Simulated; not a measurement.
# BaHo2CoO5, PBE: a self-consistent calculation at fixed positions

Program: an electronic-structure code (development build), plane waves with its own PAW datasets. The cell is a known structure type with other elements put in, then strained and with its atoms displaced. It was generated, and needn't be a real material.

## Input

Lengths are in Å, energies in eV and positions fractional. Keys for the starting density, mixing and convergence are left out.

```yaml
crystal:
  lattice:
    - [0.100511, 5.922463, -0.017093]
    - [3.770313, 0.065711, -0.005616]
    - [1.943875, 3.010926, -5.571098]
  atoms:
    - { symbol: Ba, position: [0.947422, 0.04388, 0.994297] }
    - { symbol: Ho, position: [0.635117, 0.188544, 0.621462] }
    - { symbol: Ho, position: [0.291074, 0.797159, 0.440366] }
    - { symbol: Co, position: [0.53177, 0.490244, 0.008976] }
    - { symbol: O, position: [0.146352, 0.396717, 0.325009] }
    - { symbol: O, position: [0.589311, 0.336121, 0.293989] }
    - { symbol: O, position: [0.908768, 0.648192, 0.681897] }
    - { symbol: O, position: [0.401101, 0.634462, 0.742909] }
    - { symbol: O, position: [0.516567, 0.009338, 0.966659] }
kpoints:
  mp_grid: { grid: [4, 5, 3], shift: [0.5, 0.5, 0.0] }
magnetization:
  spin_polarized: false
scf:
  occupations: { method: fermi_dirac }
hamiltonian:
  pseudopotentials: { kind: paw }
  xc: pbe
basis:
  ecutwfc: 420
```

## Result

- Free energy: -36554.3125 eV per cell, -4061.5903 eV per atom (its zero depends on the PAW datasets)
- Energy extrapolated to zero smearing: -36553.6264 eV per cell
- Valence electrons: 99
- k-points at the start of the run: 30
- Spin: not polarised

Electrons near each atom are the smooth valence density's integral over a sphere (radii in Å: Ba 1.40, Ho 1.40, Co 1.39, O 0.95). The spheres may overlap, only waves up to 11 Å⁻¹ are summed, and the values aren't ionic charges.

| Atom | Electrons |
|---|---|
| Ba 1 | 7.43 |
| Ho 2 | 19.40 |
| Ho 3 | 19.25 |
| Co 4 | 17.18 |
| O 5 | 5.57 |
| O 6 | 5.68 |
| O 7 | 5.66 |
| O 8 | 5.68 |
| O 9 | 5.81 |

Long-wave Fourier components of the smooth valence density, as its integral over the cell times exp(-iG·r), in electrons:

| h k l | d, Å | Re | Im |
|---|---|---|---|
| 0 0 1 | 5.560 | -8.66 | 6.70 |
| 1 0 1 | 5.238 | -19.3 | 6.90 |
| 1 0 0 | 5.213 | -31.3 | 0.21 |
| 0 1 1 | 3.572 | -7.77 | -0.70 |
| 0 1 0 | 3.566 | -6.93 | -1.48 |
| 1 1 1 | 3.230 | -10.3 | -5.84 |
| 1 0 2 | 3.150 | 9.85 | 0.03 |
| 1 0 -1 | 3.133 | 7.66 | 13.5 |
| 1 -1 0 | 3.131 | -16.5 | -6.13 |
| 2 0 1 | 2.960 | 25.3 | 6.77 |
| 1 1 2 | 2.800 | 31.8 | -7.55 |
| 1 1 0 | 2.786 | 27.3 | 7.61 |
| 0 0 2 | 2.780 | 15.6 | -1.38 |
| 1 -1 1 | 2.729 | 32.1 | -1.83 |

This state isn't known to be the ground state.
